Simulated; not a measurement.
# GeLiPrPtSnHf, PBE: a self-consistent calculation at fixed positions

Program: an electronic-structure code (development build), plane waves with its own PAW datasets. The cell is a stack of two films. It was generated, and needn't be a real material.

## Input

Lengths are in Å, energies in eV and positions fractional. Keys for the starting density, mixing and convergence are left out.

```yaml
crystal:
  lattice:
    - [4.327397, -0.000776, -0.064319]
    - [2.16437, -3.97636, -0.096884]
    - [-0.113639, 0.132046, 7.959101]
  atoms:
    - { symbol: Ge, position: [0.119745, 0.598016, 0.241594] }
    - { symbol: Li, position: [0.421056, 0.847184, 0.343235] }
    - { symbol: Pr, position: [0.725943, 0.299402, 0.135305] }
    - { symbol: Pt, position: [0.475121, 0.030913, 0.861258] }
    - { symbol: Sn, position: [0.82265, 0.31048, 0.626321] }
    - { symbol: Hf, position: [0.161107, 0.721177, 0.788845] }
kpoints:
  mp_grid: { grid: [5, 5, 3], shift: [0.5, 0.0, 0.5] }
magnetization:
  spin_polarized: false
scf:
  occupations: { method: fermi_dirac }
  lower_state_search: "off"
hamiltonian:
  pseudopotentials: { kind: paw }
  xc: pbe
basis:
  ecutwfc: 420
```

## Result

- Free energy: -45702.7090 eV per cell, -7617.1182 eV per atom (its zero depends on the PAW datasets)
- Energy extrapolated to zero smearing: -45702.5295 eV per cell
- Valence electrons: 88
- k-points at the start of the run: 38
- Spin: not polarised

Electrons near each atom are the smooth valence density's integral over a sphere (radii in Å: Ge 1.40, Li 1.40, Pr 1.40, Pt 1.40, Sn 1.40, Hf 1.40). The spheres may overlap, only waves up to 11 Å⁻¹ are summed, and the values aren't ionic charges.

| Atom | Electrons |
|---|---|
| Ge 1 | 13.22 |
| Li 2 | 2.94 |
| Pr 3 | 10.64 |
| Pt 4 | 17.16 |
| Sn 5 | 12.33 |
| Hf 6 | 24.19 |

Long-wave Fourier components of the smooth valence density, as its integral over the cell times exp(-iG·r), in electrons:

| h k l | d, Å | Re | Im |
|---|---|---|---|
| 0 0 1 | 7.953 | 14.3 | 21.5 |
| 0 0 2 | 3.977 | -33.3 | 5.69 |
| 0 1 0 | 3.974 | -4.44 | 8.91 |
| 1 0 0 | 3.800 | 6.84 | -11.3 |
| 1 1 0 | 3.799 | 13.0 | 14.1 |
| 0 1 -1 | 3.603 | 14.8 | -8.90 |
| 0 1 1 | 3.509 | -0.69 | 17.0 |
| 1 1 -1 | 3.485 | -4.46 | 3.23 |
| 1 0 -1 | 3.442 | -15.5 | -4.33 |
| 1 0 1 | 3.416 | 0.62 | -8.35 |
| 1 1 1 | 3.374 | -4.42 | 14.9 |
| 0 1 -2 | 2.858 | 27.2 | -34.3 |
| 1 1 -2 | 2.805 | 1.58 | -3.81 |
| 0 1 2 | 2.766 | -9.81 | -4.83 |

This state isn't known to be the ground state.
